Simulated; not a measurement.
# Cu4BaAs2, r2SCAN: a self-consistent calculation at fixed positions

Program: an electronic-structure code (development build), plane waves with its own PAW datasets. The cell is a slab in vacuum. It was generated, and needn't be a real material.

## Input

Lengths are in Å, energies in eV and positions fractional. Keys for the starting density, mixing and convergence are left out.

```yaml
crystal:
  lattice:
    - [4.261731, 0.0, 0.0]
    - [2.006147, 3.672552, 0.0]
    - [0.0, 0.0, 18.925331]
  atoms:
    - { symbol: Cu, position: [0.118134, 0.142377, 0.023795] }
    - { symbol: Cu, position: [0.799107, 0.787985, 0.083568] }
    - { symbol: Cu, position: [0.154062, 0.089907, 0.412139] }
    - { symbol: Cu, position: [0.470044, 0.439741, 0.127058] }
    - { symbol: Ba, position: [0.789445, 0.779414, 0.273093] }
    - { symbol: As, position: [0.128459, 0.125711, 0.152871] }
    - { symbol: As, position: [0.467833, 0.443582, 0.387011] }
kpoints:
  mp_grid: { grid: [5, 5, 1], shift: [0.0, 0.0, 0.0] }
magnetization:
  spin_polarized: false
scf:
  occupations: { method: fermi_dirac }
  lower_state_search: "off"
hamiltonian:
  pseudopotentials: { kind: paw }
  xc: r2scan
basis:
  ecutwfc: 500
```

## Result

- Free energy: -42217.9219 eV per cell, -6031.1317 eV per atom (its zero depends on the PAW datasets)
- Energy extrapolated to zero smearing: -42217.8449 eV per cell
- Valence electrons: 116
- k-points at the start of the run: 13
- Spin: not polarised

Electrons near each atom are the smooth valence density's integral over a sphere (radii in Å: Cu 1.40, Ba 1.40, As 1.40). The spheres may overlap, only waves up to 11 Å⁻¹ are summed, and the values aren't ionic charges.

| Atom | Electrons |
|---|---|
| Cu 1 | 18.20 |
| Cu 2 | 18.44 |
| Cu 3 | 18.35 |
| Cu 4 | 18.63 |
| Ba 5 | 7.40 |
| As 6 | 14.24 |
| As 7 | 14.11 |

Long-wave Fourier components of the smooth valence density, as its integral over the cell times exp(-iG·r), in electrons:

| h k l | d, Å | Re | Im |
|---|---|---|---|
| 0 0 1 | 18.925 | 27.9 | -67.0 |
| 0 0 2 | 9.463 | 23.5 | -20.1 |
| 0 0 3 | 6.308 | 1.68 | -63.4 |
| 0 0 4 | 4.731 | -38.1 | -1.27 |
| 0 0 5 | 3.785 | 10.5 | -0.19 |
| 1 0 0 | 3.740 | 7.62 | -17.4 |
| 0 1 0 | 3.673 | 10.3 | -18.5 |
| 1 0 1 | 3.669 | 3.27 | 9.85 |
| 1 0 -1 | 3.669 | 16.7 | 5.86 |
| 1 1 0 | 3.631 | 4.52 | -17.9 |
| 0 1 1 | 3.605 | -3.51 | 1.70 |
| 0 1 -1 | 3.605 | 11.3 | 2.18 |
| 1 1 1 | 3.566 | -14.5 | -5.22 |
| 1 1 -1 | 3.566 | -6.79 | 4.45 |

This state isn't known to be the ground state.
